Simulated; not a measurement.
# CsNdCl3, PBE: a self-consistent calculation at fixed positions

Program: an electronic-structure code (development build), plane waves with its own PAW datasets. The cell is a crystal's, with a point defect. It was generated, and needn't be a real material.

## Input

Lengths are in Å, energies in eV and positions fractional. Keys for the starting density, mixing and convergence are left out.

```yaml
crystal:
  lattice:
    - [5.641368, -0.066422, -0.182027]
    - [-0.066422, 5.335843, -0.189874]
    - [-0.183037, -0.190927, 5.727701]
  atoms:
    - { symbol: Cs, position: [0.009401, 0.016, 0.993814] }
    - { symbol: Nd, position: [0.52179, 0.497216, 0.502659] }
    - { symbol: Cl, position: [0.469013, 0.486573, 0.996247] }
    - { symbol: Cl, position: [0.085722, 0.543292, 0.558855] }
    - { symbol: Cl, position: [0.544892, 0.927833, 0.508099] }
kpoints:
  mp_grid: { grid: [3, 4, 3], shift: [0.0, 0.5, 0.5] }
magnetization:
  spin_polarized: false
scf:
  occupations: { method: fermi_dirac }
  lower_state_search: "off"
hamiltonian:
  pseudopotentials: { kind: paw }
  xc: pbe
basis:
  ecutwfc: 420
```

## Result

- Free energy: -16247.3926 eV per cell, -3249.4785 eV per atom (its zero depends on the PAW datasets)
- Energy extrapolated to zero smearing: -16247.0072 eV per cell
- Valence electrons: 44
- k-points at the start of the run: 18
- Spin: not polarised

Electrons near each atom are the smooth valence density's integral over a sphere (radii in Å: Cs 1.40, Nd 1.40, Cl 1.28). The spheres may overlap, only waves up to 11 Å⁻¹ are summed, and the values aren't ionic charges.

| Atom | Electrons |
|---|---|
| Cs 1 | 6.68 |
| Nd 2 | 11.82 |
| Cl 3 | 6.23 |
| Cl 4 | 6.29 |
| Cl 5 | 6.40 |

Long-wave Fourier components of the smooth valence density, as its integral over the cell times exp(-iG·r), in electrons:

| h k l | d, Å | Re | Im |
|---|---|---|---|
| 0 0 1 | 5.708 | -10.0 | 3.02 |
| 1 0 0 | 5.631 | -10.8 | -1.44 |
| 0 1 0 | 5.325 | -10.7 | 2.81 |
| 1 0 -1 | 4.147 | 8.85 | -2.70 |
| 0 1 -1 | 4.037 | 9.28 | -2.57 |
| 1 -1 0 | 3.923 | 9.79 | 3.88 |
| 1 0 1 | 3.884 | 9.94 | -0.24 |
| 1 1 0 | 3.817 | 9.47 | 2.15 |
| 0 1 1 | 3.764 | 7.62 | -5.35 |
| 1 1 -1 | 3.321 | 7.60 | 0.25 |
| 1 -1 1 | 3.242 | 6.05 | -3.12 |
| 1 -1 -1 | 3.224 | 7.01 | -0.78 |
| 1 1 1 | 3.043 | 4.70 | -1.26 |
| 0 0 2 | 2.854 | 18.0 | -2.41 |

This state isn't known to be the ground state.
